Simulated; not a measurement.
# YbS2K, HSE06: a self-consistent calculation at fixed positions

Program: an electronic-structure code (development build), plane waves with its own PAW datasets. The cell is a known structure type with other elements put in, at an estimated volume. It was generated, and needn't be a real material.

## Input

Lengths are in Å, energies in eV and positions fractional. Keys for the starting density, mixing and convergence are left out.

```yaml
crystal:
  lattice:
    - [1.956416, 3.388604, 0.0]
    - [-1.956416, 3.388604, 0.0]
    - [0.0, -2.259069, 7.424016]
  atoms:
    - { symbol: Yb, position: [0.5, 0.5, 0.5] }
    - { symbol: S, position: [0.2308, 0.2308, 0.6924] }
    - { symbol: S, position: [0.7692, 0.7692, 0.3076] }
    - { symbol: K, position: [0.0, 0.0, 0.0] }
kpoints:
  mp_grid: { grid: [3, 3, 2], shift: [0, 0, 0] }
magnetization:
  spin_polarized: false
scf:
  occupations: { method: fermi_dirac }
hamiltonian:
  pseudopotentials: { kind: paw }
  xc: hse06
basis:
  ecutwfc: 420
```

## Result

The hybrid ran on the mesh above. Its free energy and density were then corrected to a 5×5×3 mesh, by adding the change that a PBE run showed between the two meshes.

- Free energy: -17143.4724 eV per cell, -4285.8681 eV per atom (its zero depends on the PAW datasets)
- Valence electrons: 45
- k-points at the start of the run: 8
- Spin: not polarised

Electrons near each atom are the smooth valence density's integral over a sphere (radii in Å: Yb 1.40, S 1.32, K 1.40). The spheres may overlap, only waves up to 11 Å⁻¹ are summed, and the values aren't ionic charges.

| Atom | Electrons |
|---|---|
| Yb 1 | 22.09 |
| S 2 | 5.41 |
| S 3 | 5.41 |
| K 4 | 7.86 |

Long-wave Fourier components of the smooth valence density, as its integral over the cell times exp(-iG·r), in electrons:

| h k l | d, Å | Re | Im |
|---|---|---|---|
| 0 0 1 | 7.424 | -18.0 | 0.00 |
| 0 0 2 | 3.712 | 18.7 | 0.00 |
| 1 0 0 | 3.350 | -11.1 | 0.00 |
| 0 1 0 | 3.350 | -11.1 | 0.00 |
| 1 1 -1 | 3.350 | -11.1 | 0.00 |
| 1 0 -1 | 3.242 | 16.6 | 0.00 |
| 0 1 -1 | 3.242 | 16.6 | 0.00 |
| 1 1 0 | 3.242 | 16.6 | 0.00 |
| 0 1 1 | 2.895 | 25.5 | 0.00 |
| 1 0 1 | 2.895 | 25.5 | 0.00 |
| 1 1 -2 | 2.895 | 25.4 | 0.00 |
| 1 0 -2 | 2.697 | -8.34 | 0.00 |
| 0 1 -2 | 2.697 | -8.34 | 0.00 |
| 1 1 1 | 2.697 | -8.34 | 0.00 |

This state isn't known to be the ground state.
